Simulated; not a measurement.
# Ba2I2F2, PBE: a self-consistent calculation at fixed positions

Program: an electronic-structure code (development build), plane waves with its own PAW datasets. The cell matches entry 9011175 of the Crystallography Open Database, at 1.001 times its volume per atom.

## Input

Lengths are in Å, energies in eV and positions fractional. Keys for the starting density, mixing and convergence are left out.

```yaml
crystal:
  lattice:
    - [4.65593, 0.0, 0.0]
    - [0.0, 4.65593, 0.0]
    - [0.0, 0.0, 7.965302]
  atoms:
    - { symbol: Ba, position: [0.25, 0.25, 0.1704] }
    - { symbol: Ba, position: [0.75, 0.75, 0.8296] }
    - { symbol: I, position: [0.25, 0.25, 0.6522] }
    - { symbol: I, position: [0.75, 0.75, 0.3478] }
    - { symbol: F, position: [0.75, 0.25, 0.0] }
    - { symbol: F, position: [0.25, 0.75, 0.0] }
kpoints:
  mp_grid: { grid: [4, 4, 3], shift: [0.0, 0.0, 0.0] }
magnetization:
  spin_polarized: false
scf:
  occupations: { method: fermi_dirac }
  lower_state_search: "off"
hamiltonian:
  pseudopotentials: { kind: paw }
  xc: pbe
basis:
  ecutwfc: 420
```

## Result

- Free energy: -28553.4401 eV per cell, -4758.9067 eV per atom (its zero depends on the PAW datasets)
- Energy extrapolated to zero smearing: -28553.4401 eV per cell
- Valence electrons: 68
- k-points at the start of the run: 12
- Spin: not polarised

Electrons near each atom are the smooth valence density's integral over a sphere (radii in Å: Ba 1.40, I 1.40, F 0.96). The spheres may overlap, only waves up to 11 Å⁻¹ are summed, and the values aren't ionic charges.

| Atom | Electrons |
|---|---|
| Ba 1 | 7.34 |
| Ba 2 | 7.34 |
| I 3 | 15.16 |
| I 4 | 15.16 |
| F 5 | 6.70 |
| F 6 | 6.70 |

Long-wave Fourier components of the smooth valence density, as its integral over the cell times exp(-iG·r), in electrons:

| h k l | d, Å | Re | Im |
|---|---|---|---|
| 0 0 1 | 7.965 | 3.48 | 0.00 |
| 0 1 1 | 4.020 | 11.4 | 0.00 |
| 0 1 -1 | 4.020 | -11.4 | 0.00 |
| 1 0 1 | 4.020 | 11.4 | 0.00 |
| 1 0 -1 | 4.020 | -11.4 | 0.00 |
| 0 0 2 | 3.983 | -1.57 | 0.00 |
| 1 1 0 | 3.292 | -18.3 | 0.00 |
| 1 -1 0 | 3.292 | 18.3 | 0.00 |
| 1 1 1 | 3.043 | 19.6 | 0.00 |
| 1 1 -1 | 3.043 | 19.6 | 0.00 |
| 1 -1 1 | 3.043 | -19.6 | 0.00 |
| 1 -1 -1 | 3.043 | -19.6 | 0.00 |
| 0 1 2 | 3.026 | -25.1 | 0.00 |
| 0 1 -2 | 3.026 | 25.1 | 0.00 |

This state isn't known to be the ground state.
